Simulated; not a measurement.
# Sr2Ir2Al2, r2SCAN +U: a self-consistent calculation at fixed positions

Program: an electronic-structure code (development build), plane waves with its own PAW datasets. The cell is a known structure type with other elements put in, at an estimated volume. It was generated, and needn't be a real material.

## Input

Lengths are in Å, energies in eV and positions fractional. Keys for the starting density, mixing and convergence are left out.

```yaml
crystal:
  lattice:
    - [2.163982, 3.748125, 0.0]
    - [-2.163982, 3.748125, 0.0]
    - [0.0, 0.0, 7.831855]
  atoms:
    - { symbol: Sr, position: [0.3333, 0.3334, 0.25] }
    - { symbol: Sr, position: [0.6666, 0.6667, 0.75] }
    - { symbol: Ir, position: [0.0, 0.0, 0.0] }
    - { symbol: Ir, position: [0.0, 0.0, 0.5] }
    - { symbol: Al, position: [0.3333, 0.3334, 0.75] }
    - { symbol: Al, position: [0.6666, 0.6667, 0.25] }
kpoints:
  mp_grid: { grid: [5, 5, 3], shift: [0.0, 0.0, 0.5] }
magnetization:
  spin_polarized: false
scf:
  occupations: { method: fermi_dirac, width: 0.0668 }
  lower_state_search: "off"
hamiltonian:
  pseudopotentials: { kind: paw }
  xc: r2scan
  hubbard:
    projectors: all-electron-ortho-atomic
    sites: [{ species: Ir, l: d, u_eff: 1.37 }]
basis:
  ecutwfc: 500
```

## Result

- Free energy: -32079.2053 eV per cell, -5346.5342 eV per atom (its zero depends on the PAW datasets)
- Energy extrapolated to zero smearing: -32079.1756 eV per cell
- Valence electrons: 60
- k-points at the start of the run: 18
- Spin: not polarised

Electrons near each atom are the smooth valence density's integral over a sphere (radii in Å: Sr 1.40, Ir 1.40, Al 1.40). The spheres may overlap, only waves up to 11 Å⁻¹ are summed, and the values aren't ionic charges.

| Atom | Electrons |
|---|---|
| Sr 1 | 8.41 |
| Sr 2 | 8.41 |
| Ir 3 | 15.77 |
| Ir 4 | 15.77 |
| Al 5 | 2.10 |
| Al 6 | 2.10 |

Eigenvalues of the Hubbard occupation matrices (for one spin):

- Ir 3 5d: 0.73 0.73 0.88 0.94 0.94
- Ir 4 5d: 0.73 0.73 0.88 0.94 0.94

Long-wave Fourier components of the smooth valence density, as its integral over the cell times exp(-iG·r), in electrons:

| h k l | d, Å | Re | Im |
|---|---|---|---|
| 0 0 2 | 3.916 | 10.5 | 0.00 |
| 0 1 0 | 3.748 | 17.3 | 0.00 |
| 1 0 0 | 3.748 | 17.3 | 0.00 |
| 1 1 0 | 3.748 | 17.3 | 0.00 |
| 0 1 1 | 3.381 | -7.86 | 0.00 |
| 0 1 -1 | 3.381 | 7.86 | 0.00 |
| 1 0 1 | 3.381 | -7.86 | 0.00 |
| 1 0 -1 | 3.381 | 7.86 | 0.00 |
| 1 1 1 | 3.381 | 7.86 | 0.00 |
| 1 1 -1 | 3.381 | -7.86 | 0.00 |
| 0 1 2 | 2.708 | 22.1 | 0.00 |
| 0 1 -2 | 2.708 | 22.1 | 0.00 |
| 1 0 2 | 2.708 | 22.1 | 0.00 |
| 1 0 -2 | 2.708 | 22.1 | 0.00 |

This state isn't known to be the ground state.
